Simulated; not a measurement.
# N8, PBE: a self-consistent calculation at fixed positions

Program: an electronic-structure code (development build), plane waves with its own PAW datasets. The cell is strained, with displaced atoms. It was generated, and needn't be a real material.

## Input

Lengths are in Å, energies in eV and positions fractional. Keys for the starting density, mixing and convergence are left out.

```yaml
crystal:
  lattice:
    - [5.77703613, -0.07775983, 0.00345529]
    - [-0.07775983, 5.45649434, 0.00297393]
    - [0.00345529, 0.00297393, 5.80099628]
  atoms:
    - { symbol: "N", position: [0.06083263, 0.05787555, 0.05577643] }
    - { symbol: "N", position: [0.44968701, 0.94739596, 0.55329013] }
    - { symbol: "N", position: [0.55718106, 0.4544614, 0.94838438] }
    - { symbol: "N", position: [0.95161806, 0.56081076, 0.44732557] }
    - { symbol: "N", position: [0.94553888, 0.94885245, 0.95793914] }
    - { symbol: "N", position: [0.55442011, 0.04041642, 0.44008004] }
    - { symbol: "N", position: [0.44696565, 0.55036269, 0.05596927] }
    - { symbol: "N", position: [0.05361294, 0.45243171, 0.54511714] }
kpoints:
  mp_grid: { grid: [3, 4, 3], shift: [0.5, 0.0, 0.5] }
magnetization:
  spin_polarized: false
scf:
  occupations: { method: fermi_dirac }
  lower_state_search: "off"
hamiltonian:
  pseudopotentials: { kind: paw }
  xc: pbe
basis:
  ecutwfc: 420
```

## Result

- Free energy: -3070.4478 eV per cell, -383.8060 eV per atom (its zero depends on the PAW datasets)
- Energy extrapolated to zero smearing: -3070.4478 eV per cell
- Valence electrons: 40
- k-points at the start of the run: 19
- Spin: not polarised

Electrons near each atom are the smooth valence density's integral over a sphere (radii in Å: N 1.02). The spheres may overlap, only waves up to 11 Å⁻¹ are summed, and the values aren't ionic charges.

| Atom | Electrons |
|---|---|
| N 1 | 5.73 |
| N 2 | 5.86 |
| N 3 | 5.76 |
| N 4 | 5.86 |
| N 5 | 5.73 |
| N 6 | 5.86 |
| N 7 | 5.76 |
| N 8 | 5.85 |

Long-wave Fourier components of the smooth valence density, as its integral over the cell times exp(-iG·r), in electrons:

| h k l | d, Å | Re | Im |
|---|---|---|---|
| 0 0 1 | 5.801 | 0.05 | -0.85 |
| 1 0 0 | 5.775 | -0.03 | -0.09 |
| 0 1 0 | 5.455 | 0.02 | 0.61 |
| 1 0 1 | 4.095 | -0.21 | -0.15 |
| 1 0 -1 | 4.090 | -0.03 | 0.29 |
| 1 -1 0 | 4.022 | 0.07 | 0.27 |
| 0 1 1 | 3.976 | -0.04 | -0.81 |
| 0 1 -1 | 3.972 | -0.02 | -0.32 |
| 1 1 0 | 3.912 | -0.44 | -0.16 |
| 1 -1 1 | 3.305 | 23.7 | -0.37 |
| 1 -1 -1 | 3.305 | 23.4 | -0.10 |
| 1 1 1 | 3.246 | 23.4 | -0.49 |
| 1 1 -1 | 3.241 | 22.9 | -0.60 |
| 0 0 2 | 2.901 | 19.8 | -0.13 |

This state isn't known to be the ground state.
